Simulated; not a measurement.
# Cu2N2, PBE +U: a self-consistent calculation at fixed positions

Program: an electronic-structure code (development build), plane waves with its own PAW datasets. The cell is a known structure type with other elements put in, at an estimated volume. It was generated, and needn't be a real material.

## Input

Lengths are in Å, energies in eV and positions fractional. Keys for the starting density, mixing and convergence are left out.

```yaml
crystal:
  lattice:
    - [4.16677569, 2.08338784, 2.08338784]
    - [2.08338784, 4.16677569, 2.08338784]
    - [2.08338784, 2.08338784, 4.16677569]
  atoms:
    - { symbol: Cu, position: [0.0, 0.0, 0.0], spin: 2.0 }
    - { symbol: Cu, position: [0.5, 0.5, 0.5], spin: 2.0 }
    - { symbol: "N", position: [0.25, 0.25, 0.25] }
    - { symbol: "N", position: [0.75, 0.75, 0.75] }
kpoints:
  mp_grid: { grid: [7, 7, 7], shift: [0.5, 0.5, 0.5] }
magnetization:
  spin_polarized: true
scf:
  occupations: { method: gaussian, width: 0.0172 }
hamiltonian:
  pseudopotentials: { kind: paw }
  xc: pbe
  hubbard:
    projectors: all-electron-ortho-atomic
    sites: [{ species: Cu, l: d, u_eff: 2.67 }]
basis:
  ecutwfc: 420
```

## Result

- Free energy: -14012.7278 eV per cell, -3503.1819 eV per atom (its zero depends on the PAW datasets)
- Energy extrapolated to zero smearing: -14012.7276 eV per cell
- Valence electrons: 48
- k-points at the start of the run: 44
- Spin: collinear
- Total spin moment of the cell: about 0.2 μB

Electrons near each atom are the smooth valence density's integral over a sphere (radii in Å: Cu 1.40, N 1.02). The spheres may overlap, only waves up to 11 Å⁻¹ are summed, and the values aren't ionic charges. The spin moments are the program's own, from other spheres that don't overlap.

| Atom | Electrons | Spin moment, μB |
|---|---|---|
| Cu 1 | 19.10 | 0.03 |
| Cu 2 | 19.10 | 0.03 |
| N 3 | 4.73 | 0.04 |
| N 4 | 4.73 | 0.04 |

Long-wave Fourier components of the smooth valence density, as its integral over the cell times exp(-iG·r), in electrons:

| h k l | d, Å | Re | Im |
|---|---|---|---|
| 0 1 1 | 2.406 | 20.5 | 0.00 |
| 1 0 1 | 2.406 | 20.5 | 0.00 |
| 1 1 0 | 2.406 | 20.5 | 0.00 |
| 2 2 2 | 2.406 | 20.5 | 0.00 |
| 1 1 2 | 2.083 | 27.7 | 0.00 |
| 1 2 1 | 2.083 | 27.7 | 0.00 |
| 2 1 1 | 2.083 | 27.7 | 0.00 |
| 0 1 -1 | 1.473 | 18.7 | 0.00 |
| 1 0 -1 | 1.473 | 18.7 | 0.00 |
| 1 -1 0 | 1.473 | 18.7 | 0.00 |
| 2 3 3 | 1.473 | 18.7 | 0.00 |
| 3 2 3 | 1.473 | 18.7 | 0.00 |
| 3 3 2 | 1.473 | 18.7 | 0.00 |
| 0 0 2 | 1.256 | 12.4 | 0.00 |

This state isn't known to be the ground state.
